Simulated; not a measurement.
# Cu4Te6Y2, PBEsol with spin-orbit coupling: a self-consistent calculation at fixed positions

Program: an electronic-structure code (development build), plane waves with its own PAW datasets. The cell is a known structure type with other elements put in, then strained and with its atoms displaced. It was generated, and needn't be a real material.

## Input

Lengths are in Å, energies in eV and positions fractional. Keys for the starting density, mixing and convergence are left out.

```yaml
crystal:
  lattice:
    - [0.046318, 4.089458, -0.029642]
    - [10.130232, -1.929404, -0.186227]
    - [1.047306, 0.062626, -7.223567]
  atoms:
    - { symbol: Cu, position: [0.961772, 0.900389, 0.158561] }
    - { symbol: Cu, position: [0.05845, 0.086544, 0.849656] }
    - { symbol: Te, position: [0.421152, 0.825841, 0.382635] }
    - { symbol: Te, position: [0.581775, 0.160308, 0.635082] }
    - { symbol: Te, position: [0.244776, 0.498611, 0.779908] }
    - { symbol: Te, position: [0.749513, 0.500245, 0.206622] }
    - { symbol: Cu, position: [0.282516, 0.577772, 0.423405] }
    - { symbol: Cu, position: [0.724694, 0.422743, 0.585929] }
    - { symbol: Te, position: [0.903829, 0.828893, 0.819762] }
    - { symbol: Te, position: [0.109835, 0.177095, 0.184879] }
    - { symbol: "Y", position: [0.322551, 0.706721, 0.043604] }
    - { symbol: "Y", position: [0.646033, 0.295973, 0.940395] }
kpoints:
  mp_grid: { grid: [5, 2, 3], shift: [0.0, 0.5, 0.0] }
magnetization:
  noncollinear: true
  spin_orbit: true
scf:
  occupations: { method: fermi_dirac }
hamiltonian:
  pseudopotentials: { kind: paw_fr }
  xc: pbesol
basis:
  ecutwfc: 420
```

## Result

- Free energy: -75378.9478 eV per cell, -6281.5790 eV per atom (its zero depends on the PAW datasets)
- Energy extrapolated to zero smearing: -75378.8640 eV per cell
- Valence electrons: 194
- k-points at the start of the run: 15
- Spin: spinor wavefunctions, with every site's spin moment under 0.01 μB

Electrons near each atom are the smooth valence density's integral over a sphere (radii in Å: Cu 1.40, Te 1.40, Y 1.40). The spheres may overlap, only waves up to 11 Å⁻¹ are summed, and the values aren't ionic charges.

| Atom | Electrons |
|---|---|
| Cu 1 | 18.46 |
| Cu 2 | 18.53 |
| Te 3 | 14.17 |
| Te 4 | 14.19 |
| Te 5 | 14.27 |
| Te 6 | 14.18 |
| Cu 7 | 18.58 |
| Cu 8 | 18.56 |
| Te 9 | 14.27 |
| Te 10 | 14.17 |
| Y 11 | 9.09 |
| Y 12 | 9.14 |

Long-wave Fourier components of the smooth valence density, as its integral over the cell times exp(-iG·r), in electrons:

| h k l | d, Å | Re | Im |
|---|---|---|---|
| 0 1 0 | 10.018 | -8.75 | 1.63 |
| 0 0 1 | 7.201 | 4.91 | 2.49 |
| 0 1 1 | 6.358 | 53.1 | -0.37 |
| 0 1 -1 | 5.442 | 4.57 | -1.30 |
| 0 2 0 | 5.009 | 16.6 | 0.86 |
| 0 2 1 | 4.467 | -6.86 | 4.59 |
| 1 0 0 | 4.022 | 16.2 | -3.15 |
| 1 -1 0 | 3.990 | 12.8 | -3.53 |
| 0 2 -1 | 3.830 | -17.3 | -2.61 |
| 0 0 2 | 3.600 | -19.0 | -0.55 |
| 1 0 1 | 3.583 | 26.8 | -1.95 |
| 0 1 2 | 3.579 | -36.0 | 5.99 |
| 1 1 0 | 3.519 | 46.3 | 0.40 |
| 1 -1 -1 | 3.518 | 31.8 | -3.15 |

This state isn't known to be the ground state.
